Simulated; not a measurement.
# Mo7Zr4, RPBE: a self-consistent calculation at fixed positions

Program: an electronic-structure code (development build), plane waves with its own PAW datasets. The cell is a crystal's, with a point defect. It was generated, and needn't be a real material.

## Input

Lengths are in Å, energies in eV and positions fractional. Keys for the starting density, mixing and convergence are left out.

```yaml
crystal:
  lattice:
    - [-3.753662, -0.016283, 3.741291]
    - [3.819662, 0.056486, 3.807291]
    - [0.072769, 7.397343, 0.040203]
  atoms:
    - { symbol: Mo, position: [0.045938, 0.245664, 0.638559] }
    - { symbol: Mo, position: [0.23347, 0.473089, 0.864586] }
    - { symbol: Mo, position: [0.739378, 0.995491, 0.398785] }
    - { symbol: Mo, position: [0.248684, 0.976541, 0.36804] }
    - { symbol: Mo, position: [0.773411, 0.497391, 0.895642] }
    - { symbol: Mo, position: [0.01762, 0.768179, 0.636466] }
    - { symbol: Mo, position: [0.489792, 0.291014, 0.118672] }
    - { symbol: Zr, position: [0.019238, 0.963719, 0.99055] }
    - { symbol: Zr, position: [0.464803, 0.486143, 0.517511] }
    - { symbol: Zr, position: [0.96759, 0.485353, 0.254423] }
    - { symbol: Zr, position: [0.489131, 0.003076, 0.755813] }
kpoints:
  mp_grid: { grid: [4, 4, 3], shift: [0.5, 0.5, 0.5] }
magnetization:
  spin_polarized: false
scf:
  occupations: { method: fermi_dirac }
  lower_state_search: "off"
hamiltonian:
  pseudopotentials: { kind: paw }
  xc: rpbe
basis:
  ecutwfc: 420
```

## Result

- Free energy: -51500.2162 eV per cell, -4681.8378 eV per atom (its zero depends on the PAW datasets)
- Energy extrapolated to zero smearing: -51500.0278 eV per cell
- Valence electrons: 146
- k-points at the start of the run: 24
- Spin: not polarised

Electrons near each atom are the smooth valence density's integral over a sphere (radii in Å: Mo 1.40, Zr 1.40). The spheres may overlap, only waves up to 11 Å⁻¹ are summed, and the values aren't ionic charges.

| Atom | Electrons |
|---|---|
| Mo 1 | 13.18 |
| Mo 2 | 13.29 |
| Mo 3 | 12.75 |
| Mo 4 | 12.80 |
| Mo 5 | 12.97 |
| Mo 6 | 13.07 |
| Mo 7 | 12.79 |
| Zr 8 | 10.06 |
| Zr 9 | 10.11 |
| Zr 10 | 10.03 |
| Zr 11 | 10.10 |

Long-wave Fourier components of the smooth valence density, as its integral over the cell times exp(-iG·r), in electrons:

| h k l | d, Å | Re | Im |
|---|---|---|---|
| 0 0 1 | 7.396 | -7.32 | 12.8 |
| 0 1 0 | 5.392 | -1.46 | -11.1 |
| 1 0 0 | 5.300 | 13.0 | -7.28 |
| 0 1 1 | 4.402 | -21.0 | -16.1 |
| 1 0 -1 | 4.320 | -7.80 | -4.77 |
| 0 1 -1 | 4.314 | -11.8 | 1.31 |
| 1 0 1 | 4.295 | 2.62 | 10.7 |
| 1 -1 0 | 3.786 | 2.94 | -12.3 |
| 1 1 0 | 3.774 | -1.86 | 9.65 |
| 0 0 2 | 3.698 | 0.77 | 8.87 |
| 1 -1 -1 | 3.397 | 8.08 | -13.2 |
| 1 1 1 | 3.376 | 0.49 | -1.23 |
| 1 1 -1 | 3.347 | -2.67 | 5.80 |
| 1 -1 1 | 3.344 | -7.61 | -8.98 |

This state isn't known to be the ground state.
